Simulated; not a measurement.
# Tm4Hg4, r2SCAN +U: a self-consistent calculation at fixed positions

Program: an electronic-structure code (development build), plane waves with its own PAW datasets. The cell is strained, with displaced atoms. It was generated, and needn't be a real material.

## Input

Lengths are in Å, energies in eV and positions fractional. Keys for the starting density, mixing and convergence are left out.

```yaml
crystal:
  lattice:
    - [7.27442, -0.02889, -0.082625]
    - [-0.02889, 7.347385, 0.069316]
    - [-0.041313, 0.034658, 3.808609]
  atoms:
    - { symbol: Tm, position: [0.274284, 0.230463, 0.57897] }
    - { symbol: Tm, position: [0.227729, 0.707884, 0.458209] }
    - { symbol: Tm, position: [0.728279, 0.200373, 0.45837] }
    - { symbol: Tm, position: [0.73082, 0.701323, 0.526358] }
    - { symbol: Hg, position: [0.983484, 0.999176, 0.947439] }
    - { symbol: Hg, position: [0.01803, 0.514196, 0.110381] }
    - { symbol: Hg, position: [0.519393, 0.007394, 0.915805] }
    - { symbol: Hg, position: [0.501446, 0.484182, 0.01264] }
kpoints:
  mp_grid: { grid: [3, 3, 5], shift: [0.5, 0.0, 0.5] }
magnetization:
  spin_polarized: false
scf:
  occupations: { method: fermi_dirac }
hamiltonian:
  pseudopotentials: { kind: paw }
  xc: r2scan
  hubbard:
    projectors: all-electron-ortho-atomic
    sites: [{ species: Tm, l: f, u_eff: 4.28 }]
basis:
  ecutwfc: 500
```

## Result

- Free energy: -106996.7449 eV per cell, -13374.5931 eV per atom (its zero depends on the PAW datasets)
- Energy extrapolated to zero smearing: -106996.4608 eV per cell
- Valence electrons: 172
- k-points at the start of the run: 23
- Spin: not polarised

Electrons near each atom are the smooth valence density's integral over a sphere (radii in Å: Tm 1.40, Hg 1.40). The spheres may overlap, only waves up to 11 Å⁻¹ are summed, and the values aren't ionic charges.

| Atom | Electrons |
|---|---|
| Tm 1 | 20.87 |
| Tm 2 | 20.96 |
| Tm 3 | 20.91 |
| Tm 4 | 20.85 |
| Hg 5 | 18.69 |
| Hg 6 | 18.81 |
| Hg 7 | 18.81 |
| Hg 8 | 18.76 |

Eigenvalues of the Hubbard occupation matrices (for one spin):

- Tm 1 4f: 0.33 1.00 1.00 1.00 1.00 1.00 1.00
- Tm 2 4f: 0.34 1.00 1.00 1.00 1.00 1.00 1.00
- Tm 3 4f: 0.33 1.00 1.00 1.00 1.00 1.00 1.00
- Tm 4 4f: 0.33 1.00 1.00 1.00 1.00 1.00 1.00

Long-wave Fourier components of the smooth valence density, as the integral over the cell of the density times exp(-iG·r), in electrons:

| h k l | d, Å | Re | Im |
|---|---|---|---|
| 0 1 0 | 7.346 | -2.69 | -1.49 |
| 1 0 0 | 7.273 | -5.79 | 2.32 |
| 1 -1 0 | 5.188 | -0.76 | -1.60 |
| 1 1 0 | 5.149 | -1.34 | 18.3 |
| 0 0 1 | 3.807 | -14.4 | 3.83 |
| 0 2 0 | 3.673 | -2.97 | -34.3 |
| 2 0 0 | 3.636 | -10.3 | -12.5 |
| 0 1 1 | 3.406 | 9.55 | 19.1 |
| 1 0 -1 | 3.404 | -0.71 | 11.6 |
| 0 1 -1 | 3.355 | -3.18 | -23.3 |
| 1 0 1 | 3.343 | 4.97 | -11.7 |
| 1 -2 0 | 3.289 | -2.68 | 6.64 |
| 2 -1 0 | 3.269 | -6.96 | 5.00 |
| 1 2 0 | 3.269 | 10.5 | 3.10 |

This state isn't known to be the ground state. Spin polarisation was switched off, and a magnetic state may lie much lower.
